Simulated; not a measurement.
# Pd4V2, a composed functional: a self-consistent calculation at fixed positions

Program: an electronic-structure code (development build), plane waves with its own PAW datasets. The cell is a known structure type with other elements put in, at an estimated volume. It was generated, and needn't be a real material.

## Input

Lengths are in Å, energies in eV and positions fractional. Keys for the starting density, mixing and convergence are left out.

```yaml
crystal:
  lattice:
    - [-4.404013, 0.0, 0.0]
    - [0.0, 0.0, 4.522481]
    - [0.0, 3.987493, 2.261241]
  atoms:
    - { symbol: Pd, position: [0.5, 0.83, 0.34] }
    - { symbol: Pd, position: [0.5, 0.17, 0.66] }
    - { symbol: Pd, position: [0.0, 0.39, 0.34] }
    - { symbol: Pd, position: [0.0, 0.73, 0.66] }
    - { symbol: V, position: [0.0, 0.06, 0.0] }
    - { symbol: V, position: [0.5, 0.5, 0.0] }
kpoints:
  mp_grid: { grid: [4, 5, 5], shift: [0.0, 0.0, 0.5] }
magnetization:
  spin_polarized: false
scf:
  occupations: { method: methfessel_paxton, width: 0.1528 }
  lower_state_search: "off"
hamiltonian:
  pseudopotentials: { kind: paw }
  xc: { exchange: rpw86, correlation: lyp }
basis:
  ecutwfc: 420
```

## Result

- Free energy: -33928.3129 eV per cell, -5654.7188 eV per atom (its zero depends on the PAW datasets)
- Energy extrapolated to zero smearing: -33928.3089 eV per cell
- Valence electrons: 98
- k-points at the start of the run: 27
- Spin: not polarised

Electrons near each atom are the smooth valence density's integral over a sphere (radii in Å: Pd 1.40, V 1.40). The spheres may overlap, only waves up to 11 Å⁻¹ are summed, and the values aren't ionic charges.

| Atom | Electrons |
|---|---|
| Pd 1 | 17.76 |
| Pd 2 | 17.76 |
| Pd 3 | 17.76 |
| Pd 4 | 17.76 |
| V 5 | 12.43 |
| V 6 | 12.43 |

Long-wave Fourier components of the smooth valence density, as the integral over the cell of the density times exp(-iG·r), in electrons:

| h k l | d, Å | Re | Im |
|---|---|---|---|
| 0 0 1 | 3.987 | -10.0 | 0.00 |
| 0 1 0 | 3.934 | 0.24 | 1.28 |
| 0 1 1 | 3.934 | 0.24 | 1.28 |
| 1 1 0 | 2.934 | -5.48 | 1.04 |
| 1 1 1 | 2.934 | -5.48 | 1.04 |
| 1 -1 0 | 2.934 | -5.48 | -1.04 |
| 1 -1 -1 | 2.934 | -5.48 | -1.04 |
| 0 1 2 | 2.292 | -1.71 | -8.95 |
| 0 1 -1 | 2.292 | -1.71 | -8.95 |
| 0 2 1 | 2.261 | 41.6 | -16.5 |
| 2 0 0 | 2.202 | 46.6 | 0.00 |
| 1 1 -1 | 2.033 | 40.3 | -7.69 |
| 1 -1 1 | 2.033 | 40.3 | 7.69 |
| 1 1 2 | 2.033 | 40.3 | -7.69 |

This state isn't known to be the ground state.
